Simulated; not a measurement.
# V6Os2, r2SCAN with spin-orbit coupling: a self-consistent calculation at fixed positions

Program: an electronic-structure code (development build), plane waves with its own PAW datasets. The cell is a known structure type with other elements put in, at an estimated volume. It was generated, and needn't be a real material.

## Input

Lengths are in Å, energies in eV and positions fractional. Keys for the starting density, mixing and convergence are left out.

```yaml
crystal:
  lattice:
    - [4.740082, 0.0, 0.0]
    - [0.0, 4.740082, 0.0]
    - [0.0, 0.0, 4.740082]
  atoms:
    - { symbol: V, position: [0.25, 0.0, 0.5] }
    - { symbol: V, position: [0.5, 0.75, 0.0] }
    - { symbol: V, position: [0.75, 0.0, 0.5] }
    - { symbol: V, position: [0.5, 0.25, 0.0] }
    - { symbol: V, position: [0.0, 0.5, 0.75] }
    - { symbol: V, position: [0.0, 0.5, 0.25] }
    - { symbol: Os, position: [0.0, 0.0, 0.0] }
    - { symbol: Os, position: [0.5, 0.5, 0.5] }
kpoints:
  mp_grid: { grid: [4, 4, 4], shift: [0.0, 0.0, 0.0] }
magnetization:
  noncollinear: true
  spin_orbit: true
scf:
  occupations: { method: gaussian, width: 0.0161 }
hamiltonian:
  pseudopotentials: { kind: paw_fr }
  xc: r2scan
basis:
  ecutwfc: 500
```

## Result

- Free energy: -40246.1873 eV per cell, -5030.7734 eV per atom (its zero depends on the PAW datasets)
- Energy extrapolated to zero smearing: -40246.1859 eV per cell
- Valence electrons: 110
- k-points at the start of the run: 10
- Spin: spinor wavefunctions, with every site's spin moment under 0.01 μB

Electrons near each atom are the smooth valence density's integral over a sphere (radii in Å: V 1.40, Os 1.40). The spheres may overlap, only waves up to 11 Å⁻¹ are summed, and the values aren't ionic charges.

| Atom | Electrons |
|---|---|
| V 1 | 12.66 |
| V 2 | 12.66 |
| V 3 | 12.66 |
| V 4 | 12.66 |
| V 5 | 12.66 |
| V 6 | 12.66 |
| Os 7 | 15.19 |
| Os 8 | 15.19 |

Long-wave Fourier components of the smooth valence density, as its integral over the cell times exp(-iG·r), in electrons:

| h k l | d, Å | Re | Im |
|---|---|---|---|
| 0 1 1 | 3.352 | 2.16 | 0.00 |
| 0 1 -1 | 3.352 | 2.16 | 0.00 |
| 1 0 1 | 3.352 | 2.16 | 0.00 |
| 1 0 -1 | 3.352 | 2.16 | 0.00 |
| 1 1 0 | 3.352 | 2.16 | 0.00 |
| 1 -1 0 | 3.352 | 2.16 | 0.00 |
| 0 0 2 | 2.370 | 27.2 | 0.00 |
| 0 2 0 | 2.370 | 27.2 | 0.00 |
| 2 0 0 | 2.370 | 27.2 | 0.00 |
| 0 1 2 | 2.120 | 24.1 | 0.00 |
| 0 1 -2 | 2.120 | 24.1 | 0.00 |
| 0 2 1 | 2.120 | -24.1 | 0.00 |
| 0 2 -1 | 2.120 | -24.1 | 0.00 |
| 1 0 2 | 2.120 | -24.1 | 0.00 |

This state isn't known to be the ground state.
